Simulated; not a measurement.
# B4PFe10, a composed functional: a self-consistent calculation at fixed positions

Program: an electronic-structure code (development build), plane waves with its own PAW datasets. The cell is a crystal's, with a point defect. It was generated, and needn't be a real material.

## Input

Lengths are in Å, energies in eV and positions fractional. Keys for the starting density, mixing and convergence are left out.

```yaml
crystal:
  lattice:
    - [0.101274, 5.408493, -0.178421]
    - [5.263491, 0.101274, 0.170258]
    - [2.521939, 2.92302, -5.092436]
  atoms:
    - { symbol: B, position: [0.874798, 0.376627, 0.998258] }
    - { symbol: B, position: [0.376411, 0.129925, 0.995444] }
    - { symbol: B, position: [0.125074, 0.625964, 0.000173] }
    - { symbol: B, position: [0.621748, 0.8742, 0.003761] }
    - { symbol: P, position: [0.24431, 0.245633, 0.503853] }
    - { symbol: Fe, position: [0.999066, 0.998675, 0.00278] }
    - { symbol: Fe, position: [0.507465, 0.497679, 0.991228] }
    - { symbol: Fe, position: [0.805663, 0.311851, 0.725095] }
    - { symbol: Fe, position: [0.305415, 0.474437, 0.721947] }
    - { symbol: Fe, position: [0.465518, 0.972938, 0.716737] }
    - { symbol: Fe, position: [0.972857, 0.81025, 0.715151] }
    - { symbol: Fe, position: [0.691418, 0.525821, 0.287171] }
    - { symbol: Fe, position: [0.186316, 0.693507, 0.280038] }
    - { symbol: Fe, position: [0.030566, 0.194876, 0.274725] }
    - { symbol: Fe, position: [0.537541, 0.031667, 0.274652] }
kpoints:
  mp_grid: { grid: [4, 4, 4], shift: [0.0, 0.5, 0.0] }
magnetization:
  spin_polarized: false
scf:
  occupations: { method: fermi_dirac }
  lower_state_search: "off"
hamiltonian:
  pseudopotentials: { kind: paw }
  xc: { exchange: { pbe: 0.85, rpw86: 0.15 }, correlation: lyp }
basis:
  ecutwfc: 420
```

## Result

- Free energy: -46229.3752 eV per cell, -3081.9583 eV per atom (its zero depends on the PAW datasets)
- Energy extrapolated to zero smearing: -46228.9455 eV per cell
- Valence electrons: 177
- k-points at the start of the run: 32
- Spin: not polarised

Electrons near each atom are the smooth valence density's integral over a sphere (radii in Å: B 1.15, P 1.39, Fe 1.40). The spheres may overlap, only waves up to 11 Å⁻¹ are summed, and the values aren't ionic charges.

| Atom | Electrons |
|---|---|
| B 1 | 3.43 |
| B 2 | 3.44 |
| B 3 | 3.40 |
| B 4 | 3.36 |
| P 5 | 5.63 |
| Fe 6 | 16.80 |
| Fe 7 | 16.78 |
| Fe 8 | 16.47 |
| Fe 9 | 16.41 |
| Fe 10 | 16.24 |
| Fe 11 | 16.29 |
| Fe 12 | 16.29 |
| Fe 13 | 16.21 |
| Fe 14 | 16.31 |
| Fe 15 | 16.44 |

Long-wave Fourier components of the smooth valence density, as its integral over the cell times exp(-iG·r), in electrons:

| h k l | d, Å | Re | Im |
|---|---|---|---|
| 0 0 1 | 5.072 | 12.9 | 0.59 |
| 1 0 1 | 4.904 | 1.25 | 2.29 |
| 0 1 0 | 4.795 | -0.32 | -3.76 |
| 1 0 0 | 4.636 | 0.77 | -2.36 |
| 0 1 1 | 4.544 | -0.09 | 0.31 |
| 1 1 1 | 3.844 | 1.62 | 0.70 |
| 1 -1 0 | 3.689 | -0.64 | -1.82 |
| 1 -1 1 | 3.124 | 22.9 | 1.01 |
| 1 1 2 | 3.064 | 23.0 | 1.57 |
| 1 1 0 | 3.063 | 22.9 | 0.27 |
| 1 0 2 | 2.957 | -2.22 | -2.92 |
| 0 1 -1 | 2.932 | 0.75 | 1.55 |
| 1 -1 -1 | 2.860 | 20.7 | 0.16 |
| 1 0 -1 | 2.782 | -1.03 | 2.90 |

This state isn't known to be the ground state.
